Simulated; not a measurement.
# Br2Ho2O2, PBE +U: a self-consistent calculation at fixed positions

Program: an electronic-structure code (development build), plane waves with its own PAW datasets. The cell is a known structure type with other elements put in, at an estimated volume. It was generated, and needn't be a real material.

## Input

Lengths are in Å, energies in eV and positions fractional. Keys for the starting density, mixing and convergence are left out.

```yaml
crystal:
  lattice:
    - [3.87949, 0.0, 0.0]
    - [0.0, 3.87949, 0.0]
    - [0.0, 0.0, 8.517103]
  atoms:
    - { symbol: Br, position: [0.0, 0.5, 0.67] }
    - { symbol: Br, position: [0.5, 0.0, 0.33] }
    - { symbol: Ho, position: [0.0, 0.5, 0.133], spin: 4, spin_axis: [0.0, 0.0, 1.0] }
    - { symbol: Ho, position: [0.5, 0.0, 0.867], spin: -4, spin_axis: [0.0, 0.0, 1.0] }
    - { symbol: O, position: [0.0, 0.0, 0.0] }
    - { symbol: O, position: [0.5, 0.5, 0.0] }
kpoints:
  mp_grid: { grid: [5, 5, 2], shift: [0.0, 0.0, 0.0] }
magnetization:
  noncollinear: true
  spin_orbit: false
scf:
  occupations: { method: fermi_dirac }
hamiltonian:
  pseudopotentials: { kind: paw }
  xc: pbe
  hubbard:
    projectors: all-electron-ortho-atomic
    sites: [{ species: Ho, l: f, u_eff: 3.34 }]
basis:
  ecutwfc: 420
```

## Result

- Free energy: -29350.1355 eV per cell, -4891.6893 eV per atom (its zero depends on the PAW datasets)
- Energy extrapolated to zero smearing: -29350.1354 eV per cell
- Valence electrons: 68
- k-points at the start of the run: 12
- Spin: spinor wavefunctions
- Total spin moment of the cell: about (0.0, 0.0, 0.0) μB

Electrons near each atom are the smooth valence density's integral over a sphere (radii in Å: Br 1.40, Ho 1.40, O 0.95). The spheres may overlap, only waves up to 11 Å⁻¹ are summed, and the values aren't ionic charges. The spin moments are the program's own, under a smooth weight round each atom that overlaps its neighbours', so an atom can show some of a neighbour's spin and they needn't add up to the total.

| Atom | Electrons | Spin moment (x, y, z), μB |
|---|---|---|
| Br 1 | 6.09 | 0.00, 0.00, 0.00 |
| Br 2 | 6.09 | 0.00, 0.00, 0.00 |
| Ho 3 | 18.86 | 0.00, 0.00, 3.83 |
| Ho 4 | 18.86 | 0.00, 0.00, -3.83 |
| O 5 | 5.76 | 0.00, 0.00, 0.00 |
| O 6 | 5.76 | 0.00, 0.00, 0.00 |

Eigenvalues of the Hubbard occupation matrices (spin and orbital together):

- Ho 3 4f: 0.01 0.02 0.03 0.03 1.00 1.00 1.00 1.00 1.00 1.00 1.00 1.00 1.00 1.00
- Ho 4 4f: 0.01 0.02 0.03 0.03 1.00 1.00 1.00 1.00 1.00 1.00 1.00 1.00 1.00 1.00

Long-wave Fourier components of the smooth valence density, as its integral over the cell times exp(-iG·r), in electrons:

| h k l | d, Å | Re | Im |
|---|---|---|---|
| 0 0 1 | 8.517 | 31.7 | 0.00 |
| 0 0 2 | 4.259 | 2.65 | 0.00 |
| 0 1 1 | 3.530 | 0.00 | 15.3 |
| 0 1 -1 | 3.530 | 0.00 | -15.3 |
| 1 0 1 | 3.530 | 0.00 | -15.3 |
| 1 0 -1 | 3.530 | 0.00 | 15.3 |
| 0 1 2 | 2.868 | 0.00 | 30.3 |
| 0 1 -2 | 2.868 | 0.00 | -30.3 |
| 1 0 2 | 2.868 | 0.00 | -30.3 |
| 1 0 -2 | 2.868 | 0.00 | 30.3 |
| 0 0 3 | 2.839 | -7.03 | 0.00 |
| 1 1 0 | 2.743 | -21.3 | 0.00 |
| 1 -1 0 | 2.743 | -21.3 | 0.00 |
| 1 1 1 | 2.611 | -6.01 | 0.00 |

This state isn't known to be the ground state. An open f shell has many self-consistent states, and a run often ends in a higher one.
